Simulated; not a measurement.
# Hg4Ti4, PBE: a self-consistent calculation at fixed positions

Program: an electronic-structure code (development build), plane waves with its own PAW datasets. The cell is disordered. It was generated, and needn't be a real material.

## Input

Lengths are in Å, energies in eV and positions fractional. Keys for the starting density, mixing and convergence are left out.

```yaml
crystal:
  lattice:
    - [5.773998, 0.352898, 0.312731]
    - [-0.634973, 5.480712, -0.123373]
    - [0.7127, -0.655615, 5.019741]
  atoms:
    - { symbol: Hg, position: [0.903171, 0.870231, 0.69476] }
    - { symbol: Hg, position: [0.411535, 0.267982, 0.730507] }
    - { symbol: Hg, position: [0.184937, 0.079562, 0.330958] }
    - { symbol: Hg, position: [0.612263, 0.090648, 0.085895] }
    - { symbol: Ti, position: [0.32817, 0.776782, 0.809729] }
    - { symbol: Ti, position: [0.674542, 0.548998, 0.358831] }
    - { symbol: Ti, position: [0.952117, 0.401067, 0.811558] }
    - { symbol: Ti, position: [0.186172, 0.569625, 0.30206] }
kpoints:
  mp_grid: { grid: [3, 4, 4], shift: [0.5, 0.0, 0.5] }
magnetization:
  spin_polarized: false
scf:
  occupations: { method: fermi_dirac }
  lower_state_search: "off"
hamiltonian:
  pseudopotentials: { kind: paw }
  xc: pbe
basis:
  ecutwfc: 420
```

## Result

- Free energy: -65248.0180 eV per cell, -8156.0022 eV per atom (its zero depends on the PAW datasets)
- Energy extrapolated to zero smearing: -65247.8276 eV per cell
- Valence electrons: 128
- k-points at the start of the run: 24
- Spin: not polarised

Electrons near each atom are the smooth valence density's integral over a sphere (radii in Å: Hg 1.40, Ti 1.40). The spheres may overlap, only waves up to 11 Å⁻¹ are summed, and the values aren't ionic charges.

| Atom | Electrons |
|---|---|
| Hg 1 | 18.96 |
| Hg 2 | 18.85 |
| Hg 3 | 18.92 |
| Hg 4 | 18.94 |
| Ti 5 | 10.88 |
| Ti 6 | 10.78 |
| Ti 7 | 10.79 |
| Ti 8 | 10.88 |

Long-wave Fourier components of the smooth valence density, as its integral over the cell times exp(-iG·r), in electrons:

| h k l | d, Å | Re | Im |
|---|---|---|---|
| 1 0 0 | 5.692 | -2.47 | -10.2 |
| 0 1 0 | 5.441 | 13.9 | -10.5 |
| 0 0 1 | 4.962 | -3.57 | 10.3 |
| 1 0 1 | 4.120 | -16.6 | 12.5 |
| 0 1 -1 | 3.994 | 10.6 | -5.63 |
| 1 -1 0 | 3.985 | 3.90 | -16.9 |
| 1 1 0 | 3.884 | -6.47 | 15.6 |
| 1 -1 1 | 3.551 | -27.7 | 18.1 |
| 1 0 -1 | 3.449 | -7.57 | 5.26 |
| 0 1 1 | 3.408 | 2.86 | -7.63 |
| 1 1 1 | 3.071 | -20.1 | 8.59 |
| 1 1 -1 | 3.046 | 14.0 | 9.95 |
| 2 0 0 | 2.846 | -3.77 | 0.47 |
| 1 -1 -1 | 2.796 | -27.9 | 4.92 |

This state isn't known to be the ground state.
